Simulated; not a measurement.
# CoFePd, PBEsol: a self-consistent calculation at fixed positions

Program: an electronic-structure code (development build), plane waves with its own PAW datasets. The cell is a known structure type with other elements put in, at an estimated volume. It was generated, and needn't be a real material.

## Input

Lengths are in Å, energies in eV and positions fractional. Keys for the starting density, mixing and convergence are left out.

```yaml
crystal:
  lattice:
    - [2.5229229, 0.0, 0.0]
    - [-1.26146145, 2.18491532, 0.0]
    - [0.0, 0.0, 6.17974826]
  atoms:
    - { symbol: Co, position: [0.0, 0.0, 0.0], spin: 1.68, spin_axis: [0.0, 0.0, 1.0] }
    - { symbol: Fe, position: [0.333333333, 0.666666667, 0.333333333], spin: 2.24, spin_axis: [0.86603, 0.0, 0.5] }
    - { symbol: Pd, position: [0.666666667, 0.333333333, 0.666666667] }
kpoints:
  mp_grid: { grid: [8, 8, 3], shift: [0.0, 0.0, 0.5] }
magnetization:
  noncollinear: true
  spin_orbit: false
scf:
  occupations: { method: fermi_dirac }
hamiltonian:
  pseudopotentials: { kind: paw }
  xc: pbesol
basis:
  ecutwfc: 420
```

## Result

The moments were held by a constraint that the input above leaves out: spin_locking {"lock_directions": true}.

- Free energy: -16447.8651 eV per cell, -5482.6217 eV per atom (its zero depends on the PAW datasets)
- Energy extrapolated to zero smearing: -16447.8001 eV per cell
- Valence electrons: 51
- k-points at the start of the run: 25
- Spin: spinor wavefunctions
- Total spin moment of the cell: about (2.4, 0.0, 3.1) μB

Electrons near each atom are the smooth valence density's integral over a sphere (radii in Å: Co 1.39, Fe 1.40, Pd 1.40). The spheres may overlap, only waves up to 11 Å⁻¹ are summed, and the values aren't ionic charges. The spin moments are the program's own, under a smooth weight round each atom that overlaps its neighbours', so an atom can show some of a neighbour's spin and they needn't add up to the total.

| Atom | Electrons | Spin moment (x, y, z), μB |
|---|---|---|
| Co 1 | 17.02 | 0.02, 0.00, 1.64 |
| Fe 2 | 16.09 | 2.13, 0.00, 1.23 |
| Pd 3 | 18.03 | 0.16, 0.00, 0.24 |

Long-wave Fourier components of the smooth valence density, as its integral over the cell times exp(-iG·r), in electrons:

| h k l | d, Å | Re | Im |
|---|---|---|---|
| 0 0 1 | 6.180 | 0.33 | 1.26 |
| 0 0 2 | 3.090 | 1.01 | -0.25 |
| 0 1 0 | 2.185 | 1.53 | 0.62 |
| 1 0 0 | 2.185 | 1.53 | -0.62 |
| 1 -1 0 | 2.185 | 1.53 | 0.62 |
| 0 1 1 | 2.060 | 26.0 | 0.00 |
| 0 1 -1 | 2.060 | 1.62 | -0.77 |
| 1 0 1 | 2.060 | 1.62 | 0.77 |
| 1 0 -1 | 2.060 | 26.0 | 0.00 |
| 1 -1 1 | 2.060 | 26.0 | 0.00 |
| 1 -1 -1 | 2.060 | 1.62 | -0.77 |
| 0 0 3 | 2.060 | 26.1 | 0.00 |
| 0 1 2 | 1.784 | 1.81 | -1.16 |
| 0 1 -2 | 1.784 | 22.0 | 0.00 |
